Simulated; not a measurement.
# W2Mg2, PBE0: a self-consistent calculation at fixed positions

Program: an electronic-structure code (development build), plane waves with its own PAW datasets. The cell is strained, with displaced atoms. It was generated, and needn't be a real material.

## Input

Lengths are in Å, energies in eV and positions fractional. Keys for the starting density, mixing and convergence are left out.

```yaml
crystal:
  lattice:
    - [4.656095, 0.011887, -0.00307]
    - [0.014376, 5.66544, 0.031]
    - [0.024968, 0.027019, 4.931088]
  atoms:
    - { symbol: W, position: [0.995931, 0.195996, 0.241093], spin: 1.0 }
    - { symbol: W, position: [0.978083, 0.799926, 0.744719], spin: 1.0 }
    - { symbol: Mg, position: [0.479981, 0.690896, 0.246013] }
    - { symbol: Mg, position: [0.518544, 0.312481, 0.765175] }
kpoints:
  mp_grid: { grid: [4, 3, 4], shift: [0, 0, 0] }
magnetization:
  spin_polarized: true
scf:
  occupations: { method: gaussian, width: 0.2148 }
hamiltonian:
  pseudopotentials: { kind: paw }
  xc: pbe0
basis:
  ecutwfc: 420
```

## Result

- Free energy: -24605.2751 eV per cell, -6151.3188 eV per atom (its zero depends on the PAW datasets)
- Energy extrapolated to zero smearing: -24605.2682 eV per cell
- Valence electrons: 48
- k-points at the start of the run: 26
- Spin: collinear
- Total spin moment of the cell: about 0.0 μB

Electrons near each atom are the smooth valence density's integral over a sphere (radii in Å: W 1.40, Mg 1.40). The spheres may overlap, only waves up to 11 Å⁻¹ are summed, and the values aren't ionic charges. The spin moments are the program's own, from other spheres that don't overlap.

| Atom | Electrons | Spin moment, μB |
|---|---|---|
| W 1 | 11.85 | 3.35 |
| W 2 | 11.85 | -3.38 |
| Mg 3 | 8.64 | -0.02 |
| Mg 4 | 8.64 | 0.02 |

Long-wave Fourier components of the smooth valence density, as its integral over the cell times exp(-iG·r), in electrons:

| h k l | d, Å | Re | Im |
|---|---|---|---|
| 0 1 0 | 5.665 | 0.87 | 0.17 |
| 0 0 1 | 4.931 | 1.27 | -0.02 |
| 1 0 0 | 4.656 | 4.36 | 1.64 |
| 0 1 1 | 3.740 | -2.98 | -1.62 |
| 0 1 -1 | 3.699 | 2.32 | -0.91 |
| 1 1 0 | 3.606 | 12.0 | 0.40 |
| 1 -1 0 | 3.588 | 10.4 | 0.51 |
| 1 0 1 | 3.393 | -3.40 | -0.01 |
| 1 0 -1 | 3.378 | 2.01 | 0.08 |
| 1 1 1 | 2.925 | -25.0 | -1.38 |
| 1 -1 -1 | 2.906 | -25.9 | -0.97 |
| 1 1 -1 | 2.896 | 25.8 | 1.03 |
| 1 -1 1 | 2.896 | 26.3 | 1.19 |
| 0 2 0 | 2.833 | -20.5 | -0.07 |

This state isn't known to be the ground state.
